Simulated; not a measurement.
# Zn4Ni4Cu8, a composed functional: a self-consistent calculation at fixed positions

Program: an electronic-structure code (development build), plane waves with its own PAW datasets. The cell is a slab in vacuum. It was generated, and needn't be a real material.

## Input

Lengths are in Å, energies in eV and positions fractional. Keys for the starting density, mixing and convergence are left out.

```yaml
crystal:
  lattice:
    - [3.666686, 0.0, 0.0]
    - [-0.000102, 3.6695, 0.0]
    - [0.0, 0.0, 22.217518]
  atoms:
    - { symbol: Zn, position: [0.494788, 0.971391, 0.121198] }
    - { symbol: Zn, position: [0.492793, 0.031421, 0.29281] }
    - { symbol: Zn, position: [0.48746, 0.982015, 0.44948] }
    - { symbol: Zn, position: [0.502493, 0.9914, 0.619442] }
    - { symbol: Ni, position: [0.99579, 0.044133, 0.036254] }
    - { symbol: Ni, position: [0.010121, 0.056152, 0.210377] }
    - { symbol: Ni, position: [0.984352, 0.004207, 0.365453] }
    - { symbol: Ni, position: [0.014984, 0.017706, 0.537254] }
    - { symbol: Cu, position: [0.541588, 0.539247, 0.039075] }
    - { symbol: Cu, position: [0.487952, 0.516003, 0.194975] }
    - { symbol: Cu, position: [0.525147, 0.519928, 0.378835] }
    - { symbol: Cu, position: [0.502179, 0.456477, 0.538382] }
    - { symbol: Cu, position: [0.996928, 0.498316, 0.116301] }
    - { symbol: Cu, position: [0.978578, 0.473709, 0.290837] }
    - { symbol: Cu, position: [0.000956, 0.48915, 0.448072] }
    - { symbol: Cu, position: [0.950907, 0.487835, 0.619908] }
kpoints:
  mp_grid: { grid: [5, 5, 1], shift: [0.0, 0.5, 0.0] }
magnetization:
  spin_polarized: false
scf:
  occupations: { method: fermi_dirac }
  lower_state_search: "off"
hamiltonian:
  pseudopotentials: { kind: paw }
  xc: { exchange: r2scan, correlation: pbe }
basis:
  ecutwfc: 500
```

## Result

- Free energy: -89720.6858 eV per cell, -5607.5429 eV per atom (its zero depends on the PAW datasets)
- Energy extrapolated to zero smearing: -89720.5733 eV per cell
- Valence electrons: 272
- k-points at the start of the run: 13
- Spin: not polarised

Electrons near each atom are the smooth valence density's integral over a sphere (radii in Å: Zn 1.40, Ni 1.38, Cu 1.40). The spheres may overlap, only waves up to 11 Å⁻¹ are summed, and the values aren't ionic charges.

| Atom | Electrons |
|---|---|
| Zn 1 | 11.57 |
| Zn 2 | 11.52 |
| Zn 3 | 11.59 |
| Zn 4 | 11.31 |
| Ni 5 | 17.43 |
| Ni 6 | 17.61 |
| Ni 7 | 17.81 |
| Ni 8 | 17.63 |
| Cu 9 | 18.52 |
| Cu 10 | 18.65 |
| Cu 11 | 18.92 |
| Cu 12 | 18.67 |
| Cu 13 | 18.78 |
| Cu 14 | 18.73 |
| Cu 15 | 18.78 |
| Cu 16 | 18.48 |

Long-wave Fourier components of the smooth valence density, as its integral over the cell times exp(-iG·r), in electrons:

| h k l | d, Å | Re | Im |
|---|---|---|---|
| 0 0 1 | 22.218 | -51.7 | -101 |
| 0 0 2 | 11.109 | 35.9 | -44.2 |
| 0 0 3 | 7.406 | 3.47 | -5.50 |
| 0 0 4 | 5.554 | -15.3 | -32.3 |
| 0 0 5 | 4.444 | 26.6 | -12.9 |
| 0 0 6 | 3.703 | -2.35 | -21.5 |
| 0 1 0 | 3.670 | -30.1 | -11.8 |
| 1 0 0 | 3.667 | 21.9 | 10.9 |
| 0 1 1 | 3.620 | 2.46 | 15.8 |
| 0 1 -1 | 3.620 | 9.97 | -3.04 |
| 1 0 1 | 3.618 | -6.26 | -9.49 |
| 1 0 -1 | 3.618 | -6.50 | 7.19 |
| 0 1 2 | 3.484 | -7.27 | 11.3 |
| 0 1 -2 | 3.484 | -1.99 | -7.82 |

This state isn't known to be the ground state.
